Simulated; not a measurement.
# NPd2In, HSE06: a self-consistent calculation at fixed positions

Program: an electronic-structure code (development build), plane waves with its own PAW datasets. The cell is a known structure type with other elements put in, then strained and with its atoms displaced. It was generated, and needn't be a real material.

## Input

Lengths are in Å, energies in eV and positions fractional. Keys for the starting density, mixing and convergence are left out.

```yaml
crystal:
  lattice:
    - [0.041222, 3.174199, 3.117242]
    - [3.160322, 0.028966, 3.129498]
    - [3.162921, 3.189054, 0.026367]
  atoms:
    - { symbol: "N", position: [0.499021, 0.490655, 0.491857] }
    - { symbol: Pd, position: [0.248525, 0.226218, 0.284232], spin: 1.0 }
    - { symbol: Pd, position: [0.741206, 0.730491, 0.761804], spin: 1.0 }
    - { symbol: In, position: [0.023631, 0.020733, 0.939679] }
kpoints:
  mp_grid: { grid: [5, 5, 5], shift: [0, 0, 0] }
magnetization:
  spin_polarized: true
scf:
  occupations: { method: fermi_dirac }
hamiltonian:
  pseudopotentials: { kind: paw }
  xc: hse06
basis:
  ecutwfc: 420
```

## Result

- Free energy: -19932.4169 eV per cell, -4983.1042 eV per atom (its zero depends on the PAW datasets)
- Energy extrapolated to zero smearing: -19932.3992 eV per cell
- Valence electrons: 54
- k-points at the start of the run: 63
- Spin: collinear
- Total spin moment of the cell: about 1.6 μB

Electrons near each atom are the smooth valence density's integral over a sphere (radii in Å: N 1.02, Pd 1.40, In 1.40). The spheres may overlap, only waves up to 11 Å⁻¹ are summed, and the values aren't ionic charges. The spin moments are the program's own, from other spheres that don't overlap.

| Atom | Electrons | Spin moment, μB |
|---|---|---|
| N 1 | 4.26 | 1.39 |
| Pd 2 | 17.32 | 0.14 |
| Pd 3 | 17.28 | 0.14 |
| In 4 | 11.67 | 0.00 |

Long-wave Fourier components of the smooth valence density, as its integral over the cell times exp(-iG·r), in electrons:

| h k l | d, Å | Re | Im |
|---|---|---|---|
| 1 1 1 | 3.662 | 7.13 | 0.50 |
| 0 0 1 | 3.621 | 2.46 | 3.31 |
| 0 1 0 | 3.618 | 5.23 | -1.31 |
| 1 0 0 | 3.599 | 4.22 | -1.32 |
| 1 0 1 | 3.167 | -13.0 | 4.75 |
| 0 1 1 | 3.141 | -13.2 | 2.54 |
| 1 1 0 | 3.110 | -12.9 | -6.00 |
| 1 1 2 | 2.246 | 24.4 | 0.83 |
| 2 1 1 | 2.224 | 24.9 | 0.97 |
| 1 2 1 | 2.224 | 24.8 | 2.97 |
| 1 -1 0 | 2.215 | 24.8 | -2.00 |
| 0 1 -1 | 2.214 | 23.4 | 2.12 |
| 1 0 -1 | 2.196 | 23.6 | 0.19 |
| 2 1 2 | 1.917 | 0.05 | 1.40 |

This state isn't known to be the ground state.
